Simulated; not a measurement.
# Ba2MnO6, PBE: a self-consistent calculation at fixed positions

Program: an electronic-structure code (development build), plane waves with its own PAW datasets. The cell is a crystal's, with a point defect. It was generated, and needn't be a real material.

## Input

Lengths are in Å, energies in eV and positions fractional. Keys for the starting density, mixing and convergence are left out.

```yaml
crystal:
  lattice:
    - [-0.095696, 4.395736, 4.320996]
    - [4.279597, -0.049346, 4.274646]
    - [4.187801, 4.25759, 0.04245]
  atoms:
    - { symbol: Ba, position: [0.277482, 0.191623, 0.259068] }
    - { symbol: Ba, position: [0.749923, 0.795474, 0.793051] }
    - { symbol: Mn, position: [0.519457, 0.507519, 0.447452] }
    - { symbol: O, position: [0.743239, 0.295224, 0.25452] }
    - { symbol: O, position: [0.21064, 0.76542, 0.276532] }
    - { symbol: O, position: [0.30354, 0.810265, 0.71952] }
    - { symbol: O, position: [0.857252, 0.242625, 0.697578] }
    - { symbol: O, position: [0.217219, 0.243933, 0.749849] }
    - { symbol: O, position: [0.702264, 0.783093, 0.305527] }
kpoints:
  mp_grid: { grid: [4, 4, 4], shift: [0.0, 0.0, 0.0] }
magnetization:
  spin_polarized: false
scf:
  occupations: { method: fermi_dirac }
  lower_state_search: "off"
hamiltonian:
  pseudopotentials: { kind: paw }
  xc: pbe
total_charge: 1
basis:
  ecutwfc: 420
```

## Result

- Free energy: -19201.2002 eV per cell, -2133.4667 eV per atom (its zero depends on the PAW datasets)
- Energy extrapolated to zero smearing: -19200.9771 eV per cell
- Valence electrons: 70
- k-points at the start of the run: 36
- Spin: not polarised

Electrons near each atom are the smooth valence density's integral over a sphere (radii in Å: Ba 1.40, Mn 1.40, O 0.95). The spheres may overlap, only waves up to 11 Å⁻¹ are summed, and the values aren't ionic charges.

| Atom | Electrons |
|---|---|
| Ba 1 | 7.34 |
| Ba 2 | 7.27 |
| Mn 3 | 14.59 |
| O 4 | 5.45 |
| O 5 | 5.31 |
| O 6 | 5.25 |
| O 7 | 5.26 |
| O 8 | 5.22 |
| O 9 | 5.34 |

Long-wave Fourier components of the smooth valence density, as its integral over the cell times exp(-iG·r), in electrons:

| h k l | d, Å | Re | Im |
|---|---|---|---|
| 1 0 0 | 5.075 | -11.5 | 0.72 |
| 0 1 0 | 5.003 | -5.87 | 0.49 |
| 1 1 1 | 4.928 | -11.1 | -1.83 |
| 0 0 1 | 4.864 | -16.2 | -4.35 |
| 1 0 1 | 4.348 | 11.3 | 6.81 |
| 0 1 1 | 4.279 | 11.0 | 5.15 |
| 1 1 0 | 4.276 | 9.14 | -10.2 |
| 1 -1 0 | 3.118 | 9.08 | 1.12 |
| 2 1 1 | 3.080 | 8.89 | -5.43 |
| 1 0 -1 | 3.025 | 6.43 | -7.55 |
| 1 2 1 | 3.024 | 9.58 | 5.23 |
| 0 1 -1 | 3.018 | 6.73 | -5.75 |
| 1 1 2 | 2.985 | 5.54 | 4.53 |
| 2 0 1 | 2.661 | -15.3 | 1.46 |

This state isn't known to be the ground state.
